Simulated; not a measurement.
# Sr2Au2Sb2, r2SCAN: a self-consistent calculation at fixed positions

Program: an electronic-structure code (development build), plane waves with its own PAW datasets. The cell is a known structure type with other elements put in, at an estimated volume. It was generated, and needn't be a real material.

## Input

Lengths are in Å, energies in eV and positions fractional. Keys for the starting density, mixing and convergence are left out.

```yaml
crystal:
  lattice:
    - [2.333763, 4.042193, 0.0]
    - [-2.333763, 4.042193, 0.0]
    - [0.0, 0.0, 9.153409]
  atoms:
    - { symbol: Sr, position: [0.0, 0.0, 0.0] }
    - { symbol: Sr, position: [0.0, 0.0, 0.5] }
    - { symbol: Au, position: [0.3333, 0.3334, 0.25] }
    - { symbol: Au, position: [0.6666, 0.6667, 0.75] }
    - { symbol: Sb, position: [0.3333, 0.3334, 0.75] }
    - { symbol: Sb, position: [0.6666, 0.6667, 0.25] }
kpoints:
  mp_grid: { grid: [5, 5, 2], shift: [0.0, 0.0, 0.5] }
magnetization:
  spin_polarized: false
scf:
  occupations: { method: fermi_dirac }
  lower_state_search: "off"
hamiltonian:
  pseudopotentials: { kind: paw }
  xc: r2scan
basis:
  ecutwfc: 500
```

## Result

- Free energy: -46441.5004 eV per cell, -7740.2501 eV per atom (its zero depends on the PAW datasets)
- Energy extrapolated to zero smearing: -46441.4840 eV per cell
- Valence electrons: 88
- k-points at the start of the run: 9
- Spin: not polarised

Electrons near each atom are the smooth valence density's integral over a sphere (radii in Å: Sr 1.40, Au 1.40, Sb 1.40). The spheres may overlap, only waves up to 11 Å⁻¹ are summed, and the values aren't ionic charges.

| Atom | Electrons |
|---|---|
| Sr 1 | 7.97 |
| Sr 2 | 7.97 |
| Au 3 | 17.96 |
| Au 4 | 17.96 |
| Sb 5 | 13.26 |
| Sb 6 | 13.26 |

Long-wave Fourier components of the smooth valence density, as its integral over the cell times exp(-iG·r), in electrons:

| h k l | d, Å | Re | Im |
|---|---|---|---|
| 0 0 2 | 4.577 | -40.6 | 0.00 |
| 0 1 0 | 4.042 | -13.2 | 0.01 |
| 1 0 0 | 4.042 | -13.2 | -0.01 |
| 1 1 0 | 4.042 | -13.2 | 0.00 |
| 0 1 1 | 3.698 | -5.74 | 0.00 |
| 0 1 -1 | 3.698 | 5.74 | 0.00 |
| 1 0 1 | 3.698 | -5.74 | 0.00 |
| 1 0 -1 | 3.698 | 5.74 | 0.00 |
| 1 1 1 | 3.698 | 5.74 | 0.00 |
| 1 1 -1 | 3.698 | -5.74 | 0.00 |
| 0 1 2 | 3.030 | 30.1 | -0.01 |
| 0 1 -2 | 3.030 | 30.1 | -0.01 |
| 1 0 2 | 3.030 | 30.1 | 0.01 |
| 1 0 -2 | 3.030 | 30.1 | 0.01 |

This state isn't known to be the ground state.
